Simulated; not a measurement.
# Te4PbAl2, r2SCAN: a self-consistent calculation at fixed positions

Program: an electronic-structure code (development build), plane waves with its own PAW datasets. The cell is a known structure type with other elements put in, at an estimated volume. It was generated, and needn't be a real material.

## Input

Lengths are in Å, energies in eV and positions fractional. Keys for the starting density, mixing and convergence are left out.

```yaml
crystal:
  lattice:
    - [0.0, 6.015637, 0.0]
    - [6.015637, 0.0, 0.0]
    - [3.007819, 3.007819, -6.10971]
  atoms:
    - { symbol: Te, position: [0.375, 0.375, 0.75] }
    - { symbol: Te, position: [0.625, 0.125, 0.25] }
    - { symbol: Te, position: [0.875, 0.875, 0.75] }
    - { symbol: Te, position: [0.125, 0.625, 0.25] }
    - { symbol: Pb, position: [0.0, 0.0, 0.0] }
    - { symbol: Al, position: [0.75, 0.25, 0.5] }
    - { symbol: Al, position: [0.5, 0.5, 0.0] }
kpoints:
  mp_grid: { grid: [4, 4, 3], shift: [0.5, 0.5, 0.5] }
magnetization:
  spin_polarized: false
scf:
  occupations: { method: fermi_dirac }
  lower_state_search: "off"
hamiltonian:
  pseudopotentials: { kind: paw }
  xc: r2scan
basis:
  ecutwfc: 500
```

## Result

- Free energy: -40980.5706 eV per cell, -5854.3672 eV per atom (its zero depends on the PAW datasets)
- Energy extrapolated to zero smearing: -40980.5536 eV per cell
- Valence electrons: 84
- k-points at the start of the run: 24
- Spin: not polarised

Electrons near each atom are the smooth valence density's integral over a sphere (radii in Å: Te 1.40, Pb 1.40, Al 1.40). The spheres may overlap, only waves up to 11 Å⁻¹ are summed, and the values aren't ionic charges.

| Atom | Electrons |
|---|---|
| Te 1 | 14.31 |
| Te 2 | 14.31 |
| Te 3 | 14.31 |
| Te 4 | 14.31 |
| Pb 5 | 12.47 |
| Al 6 | 2.06 |
| Al 7 | 2.07 |

Long-wave Fourier components of the smooth valence density, as its integral over the cell times exp(-iG·r), in electrons:

| h k l | d, Å | Re | Im |
|---|---|---|---|
| 0 0 1 | 6.110 | 11.6 | 0.00 |
| 0 1 0 | 5.397 | 9.41 | -1.65 |
| 0 1 1 | 5.397 | 9.41 | 1.65 |
| 1 0 0 | 5.397 | 9.41 | 1.65 |
| 1 0 1 | 5.397 | 9.41 | -1.65 |
| 1 -1 0 | 4.254 | 9.80 | 0.00 |
| 1 1 1 | 4.254 | 9.80 | 0.00 |
| 1 1 0 | 3.491 | 10.2 | 42.6 |
| 1 -1 1 | 3.491 | 10.2 | 42.6 |
| 1 -1 -1 | 3.491 | 10.2 | -42.6 |
| 1 1 2 | 3.491 | 10.2 | -42.6 |
| 0 1 -1 | 3.373 | 7.75 | 0.55 |
| 1 0 -1 | 3.373 | 7.75 | -0.55 |
| 0 1 2 | 3.373 | 7.75 | -0.55 |

This state isn't known to be the ground state.
